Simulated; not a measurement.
# ZrCs2Cl6, r2SCAN with spin-orbit coupling: a self-consistent calculation at fixed positions

Program: an electronic-structure code (development build), plane waves with its own PAW datasets. The cell is strained, with displaced atoms. It was generated, and needn't be a real material.

## Input

Lengths are in Å, energies in eV and positions fractional. Keys for the starting density, mixing and convergence are left out.

```yaml
crystal:
  lattice:
    - [0.000687, 5.161846, 5.161691]
    - [5.161492, 0.002211, 5.160166]
    - [5.163477, 5.162307, 0.000226]
  atoms:
    - { symbol: Zr, position: [0.034625, 0.963391, 0.01828] }
    - { symbol: Cs, position: [0.240859, 0.23761, 0.263755] }
    - { symbol: Cs, position: [0.795083, 0.734351, 0.737373] }
    - { symbol: Cl, position: [0.736914, 0.258829, 0.23336] }
    - { symbol: Cl, position: [0.25408, 0.760643, 0.227123] }
    - { symbol: Cl, position: [0.220406, 0.817075, 0.753611] }
    - { symbol: Cl, position: [0.757912, 0.223794, 0.793784] }
    - { symbol: Cl, position: [0.266301, 0.238598, 0.760081] }
    - { symbol: Cl, position: [0.71966, 0.780176, 0.268658] }
kpoints:
  mp_grid: { grid: [3, 3, 3], shift: [0.0, 0.0, 0.0] }
magnetization:
  noncollinear: true
  spin_orbit: true
scf:
  occupations: { method: fermi_dirac, width: 0.1369 }
hamiltonian:
  pseudopotentials: { kind: paw_fr }
  xc: r2scan
basis:
  ecutwfc: 500
```

## Result

- Free energy: -22054.4936 eV per cell, -2450.4993 eV per atom (its zero depends on the PAW datasets)
- Energy extrapolated to zero smearing: -22054.4936 eV per cell
- Valence electrons: 72
- k-points at the start of the run: 14
- Spin: spinor wavefunctions, with every site's spin moment under 0.01 μB

Electrons near each atom are the smooth valence density's integral over a sphere (radii in Å: Zr 1.40, Cs 1.40, Cl 1.28). The spheres may overlap, only waves up to 11 Å⁻¹ are summed, and the values aren't ionic charges.

| Atom | Electrons |
|---|---|
| Zr 1 | 10.19 |
| Cs 2 | 6.69 |
| Cs 3 | 6.68 |
| Cl 4 | 6.23 |
| Cl 5 | 6.37 |
| Cl 6 | 6.40 |
| Cl 7 | 6.25 |
| Cl 8 | 6.23 |
| Cl 9 | 6.23 |

Long-wave Fourier components of the smooth valence density, as the integral over the cell of the density times exp(-iG·r), in electrons:

| h k l | d, Å | Re | Im |
|---|---|---|---|
| 1 1 1 | 5.961 | 12.1 | -1.16 |
| 0 0 1 | 5.961 | 11.2 | -1.15 |
| 1 0 0 | 5.960 | 10.4 | -1.95 |
| 0 1 0 | 5.958 | 14.1 | 1.26 |
| 0 1 1 | 5.162 | 8.63 | 0.32 |
| 1 0 1 | 5.161 | 8.05 | 1.03 |
| 1 1 0 | 5.161 | 8.12 | -0.46 |
| 1 1 2 | 3.651 | 6.92 | -2.28 |
| 1 0 -1 | 3.650 | 6.14 | -3.43 |
| 2 1 1 | 3.650 | 5.74 | -1.43 |
| 1 2 1 | 3.649 | 7.58 | 5.26 |
| 1 -1 0 | 3.649 | 6.02 | -6.22 |
| 0 1 -1 | 3.649 | 6.14 | -0.51 |
| 0 1 2 | 3.113 | 5.73 | 0.67 |

This state isn't known to be the ground state.
